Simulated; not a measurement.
# Cr2O2Br2, r2SCAN with spin-orbit coupling: a self-consistent calculation at fixed positions

Program: an electronic-structure code (development build), plane waves with its own PAW datasets. The cell matches entry 1534386 of the Crystallography Open Database, at 0.977 times its volume per atom.

## Input

Lengths are in Å, energies in eV and positions fractional. Keys for the starting density, mixing and convergence are left out.

```yaml
crystal:
  lattice:
    - [3.832844, 0.0, 0.0]
    - [0.0, 3.20677, 0.0]
    - [0.0, 0.0, 8.294738]
  atoms:
    - { symbol: Cr, position: [0.25, 0.25, 0.102], spin: 3, spin_axis: [1.0, 0.0, 0.0] }
    - { symbol: Cr, position: [0.75, 0.75, 0.898], spin: 3, spin_axis: [1.0, 0.0, 0.0] }
    - { symbol: O, position: [0.25, 0.75, 0.965] }
    - { symbol: O, position: [0.75, 0.25, 0.035] }
    - { symbol: Br, position: [0.25, 0.75, 0.32] }
    - { symbol: Br, position: [0.75, 0.25, 0.68] }
kpoints:
  mp_grid: { grid: [5, 6, 2], shift: [0.5, 0.5, 0.0] }
magnetization:
  noncollinear: true
  spin_orbit: true
scf:
  occupations: { method: gaussian, width: 0.1857 }
hamiltonian:
  pseudopotentials: { kind: paw_fr }
  xc: r2scan
basis:
  ecutwfc: 500
```

## Result

- Free energy: -13484.6111 eV per cell, -2247.4352 eV per atom (its zero depends on the PAW datasets)
- Energy extrapolated to zero smearing: -13484.6111 eV per cell
- Valence electrons: 54
- k-points at the start of the run: 18
- Spin: spinor wavefunctions
- Total spin moment of the cell: about (6.0, 0.0, 0.0) μB

Electrons near each atom are the smooth valence density's integral over a sphere (radii in Å: Cr 1.40, O 0.95, Br 1.40). The spheres may overlap, only waves up to 11 Å⁻¹ are summed, and the values aren't ionic charges. The spin moments are the program's own, under a smooth weight round each atom that overlaps its neighbours', so an atom can show some of a neighbour's spin and they needn't add up to the total.

| Atom | Electrons | Spin moment (x, y, z), μB |
|---|---|---|
| Cr 1 | 13.92 | 2.63, 0.00, 0.00 |
| Cr 2 | 13.92 | 2.63, 0.00, 0.00 |
| O 3 | 5.82 | 0.52, 0.00, 0.00 |
| O 4 | 5.82 | 0.52, 0.00, 0.00 |
| Br 5 | 6.23 | 0.05, 0.00, 0.00 |
| Br 6 | 6.23 | 0.05, 0.00, 0.00 |

Long-wave Fourier components of the smooth valence density, as its integral over the cell times exp(-iG·r), in electrons:

| h k l | d, Å | Re | Im |
|---|---|---|---|
| 0 0 1 | 8.295 | 26.9 | 0.00 |
| 0 0 2 | 4.147 | 9.88 | 0.00 |
| 1 0 1 | 3.479 | -16.5 | 0.00 |
| 1 0 -1 | 3.479 | 16.5 | 0.00 |
| 0 1 1 | 2.991 | -7.81 | 0.00 |
| 0 1 -1 | 2.991 | 7.81 | 0.00 |
| 1 0 2 | 2.815 | -9.65 | 0.00 |
| 1 0 -2 | 2.815 | 9.65 | 0.00 |
| 0 0 3 | 2.765 | 5.37 | 0.00 |
| 0 1 2 | 2.537 | -22.3 | 0.00 |
| 0 1 -2 | 2.537 | 22.3 | 0.00 |
| 1 1 0 | 2.459 | -4.79 | 0.00 |
| 1 -1 0 | 2.459 | 4.79 | 0.00 |
| 1 1 1 | 2.358 | -6.55 | 0.00 |

This state isn't known to be the ground state.
